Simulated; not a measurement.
# Be2Li2P2, r2SCAN: a self-consistent calculation at fixed positions

Program: an electronic-structure code (development build), plane waves with its own PAW datasets. The cell is a known structure type with other elements put in, at an estimated volume, with no exact symmetry. It was generated, and needn't be a real material.

## Input

Lengths are in Å, energies in eV and positions fractional. Keys for the starting density, mixing and convergence are left out.

```yaml
crystal:
  lattice:
    - [3.5447313, -0.0699995, 0.0100511]
    - [-0.0699995, 3.49925455, 0.02540867]
    - [0.0167622, 0.04237353, 6.04742833]
  atoms:
    - { symbol: Be, position: [0.962061, 0.005728, 0.008842] }
    - { symbol: Be, position: [0.461444, 0.505616, 0.003244] }
    - { symbol: Li, position: [0.442556, 0.974693, 0.659789] }
    - { symbol: Li, position: [0.935049, 0.592407, 0.378658] }
    - { symbol: P, position: [0.596868, 0.01277, 0.280087] }
    - { symbol: P, position: [0.998066, 0.498353, 0.806438] }
kpoints:
  mp_grid: { grid: [5, 5, 3], shift: [0.0, 0.0, 0.5] }
magnetization:
  spin_polarized: false
scf:
  occupations: { method: methfessel_paxton, width: 0.0776 }
  lower_state_search: "off"
hamiltonian:
  pseudopotentials: { kind: paw }
  xc: r2scan
basis:
  ecutwfc: 500
```

## Result

- Free energy: -2117.5675 eV per cell, -352.9279 eV per atom (its zero depends on the PAW datasets)
- Energy extrapolated to zero smearing: -2117.5675 eV per cell
- Valence electrons: 20
- k-points at the start of the run: 38
- Spin: not polarised

Electrons near each atom are the smooth valence density's integral over a sphere (radii in Å: Be 1.31, Li 1.40, P 1.39). The spheres may overlap, only waves up to 11 Å⁻¹ are summed, and the values aren't ionic charges.

| Atom | Electrons |
|---|---|
| Be 1 | 2.33 |
| Be 2 | 2.15 |
| Li 3 | 2.95 |
| Li 4 | 3.27 |
| P 5 | 4.76 |
| P 6 | 4.95 |

Long-wave Fourier components of the smooth valence density, as the integral over the cell of the density times exp(-iG·r), in electrons:

| h k l | d, Å | Re | Im |
|---|---|---|---|
| 0 0 1 | 6.047 | 0.34 | -0.02 |
| 1 0 0 | 3.543 | 0.46 | 1.60 |
| 0 1 0 | 3.497 | 0.30 | 1.24 |
| 1 0 1 | 3.065 | 2.97 | 0.35 |
| 1 0 -1 | 3.049 | -1.53 | -1.07 |
| 0 1 1 | 3.046 | -0.55 | -2.02 |
| 0 0 2 | 3.023 | -2.81 | 2.08 |
| 0 1 -1 | 3.008 | -1.20 | 0.13 |
| 1 -1 0 | 2.540 | -4.13 | -0.93 |
| 1 1 0 | 2.441 | -4.32 | 0.22 |
| 1 -1 -1 | 2.347 | 2.00 | 2.11 |
| 1 -1 1 | 2.336 | 1.50 | 0.30 |
| 1 0 2 | 2.307 | -0.57 | 2.96 |
| 0 1 2 | 2.304 | -1.51 | -3.13 |

This state isn't known to be the ground state.
